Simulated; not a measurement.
# S8In6, BLYP: a self-consistent calculation at fixed positions

Program: an electronic-structure code (development build), plane waves with its own PAW datasets. The cell is a known structure type with other elements put in, then strained and with its atoms displaced. It was generated, and needn't be a real material.

## Input

Lengths are in Å, energies in eV and positions fractional. Keys for the starting density, mixing and convergence are left out.

```yaml
crystal:
  lattice:
    - [-3.934681, 3.956821, 4.166684]
    - [4.063616, -3.942526, 4.281324]
    - [4.31331, 4.321155, -4.152389]
  atoms:
    - { symbol: S, position: [0.205417, 0.182683, 0.203457] }
    - { symbol: S, position: [0.841432, 0.478631, 0.990502] }
    - { symbol: S, position: [0.47812, 0.012134, 0.360064] }
    - { symbol: S, position: [0.994483, 0.811691, 0.45792] }
    - { symbol: S, position: [0.307969, 0.49169, 0.019956] }
    - { symbol: S, position: [0.684087, 0.682409, 0.671557] }
    - { symbol: S, position: [0.011862, 0.328698, 0.49866] }
    - { symbol: S, position: [0.490163, 0.99871, 0.856057] }
    - { symbol: In, position: [0.261912, 0.619687, 0.391525] }
    - { symbol: In, position: [0.372606, 0.234256, 0.614166] }
    - { symbol: In, position: [0.732603, 0.871558, 0.128477] }
    - { symbol: In, position: [0.1071, 0.744833, 0.847645] }
    - { symbol: In, position: [0.643607, 0.374083, 0.236513] }
    - { symbol: In, position: [0.811283, 0.084635, 0.758353] }
kpoints:
  mp_grid: { grid: [3, 3, 3], shift: [0.0, 0.5, 0.0] }
magnetization:
  spin_polarized: false
scf:
  occupations: { method: methfessel_paxton, width: 0.015 }
  lower_state_search: "off"
hamiltonian:
  pseudopotentials: { kind: paw }
  xc: blyp
basis:
  ecutwfc: 420
```

## Result

- Free energy: -40935.8948 eV per cell, -2923.9925 eV per atom (its zero depends on the PAW datasets)
- Energy extrapolated to zero smearing: -40935.8948 eV per cell
- Valence electrons: 126
- k-points at the start of the run: 14
- Spin: not polarised

Electrons near each atom are the smooth valence density's integral over a sphere (radii in Å: S 1.32, In 1.40). The spheres may overlap, only waves up to 11 Å⁻¹ are summed, and the values aren't ionic charges.

| Atom | Electrons |
|---|---|
| S 1 | 5.24 |
| S 2 | 5.27 |
| S 3 | 5.30 |
| S 4 | 5.28 |
| S 5 | 5.18 |
| S 6 | 5.34 |
| S 7 | 5.24 |
| S 8 | 5.36 |
| In 9 | 11.32 |
| In 10 | 11.36 |
| In 11 | 11.28 |
| In 12 | 11.29 |
| In 13 | 11.30 |
| In 14 | 11.40 |

Long-wave Fourier components of the smooth valence density, as its integral over the cell times exp(-iG·r), in electrons:

| h k l | d, Å | Re | Im |
|---|---|---|---|
| 0 0 1 | 6.154 | -2.27 | -0.59 |
| 0 1 0 | 6.029 | 1.53 | 1.08 |
| 1 0 0 | 5.906 | -3.38 | 2.20 |
| 0 1 -1 | 5.898 | 3.41 | -4.21 |
| 1 0 -1 | 5.849 | 2.14 | 5.59 |
| 1 -1 0 | 5.620 | -3.86 | -1.08 |
| 1 1 -1 | 4.223 | 7.08 | 0.92 |
| 1 -1 -1 | 4.174 | -1.69 | 4.06 |
| 1 -1 1 | 4.126 | -0.57 | -2.03 |
| 0 1 1 | 3.556 | 2.58 | 18.2 |
| 1 1 0 | 3.521 | 0.62 | 22.6 |
| 1 0 1 | 3.516 | 4.17 | 20.8 |
| 1 0 -2 | 3.479 | -9.12 | -24.6 |
| 0 1 -2 | 3.476 | 5.43 | 10.4 |

This state isn't known to be the ground state.
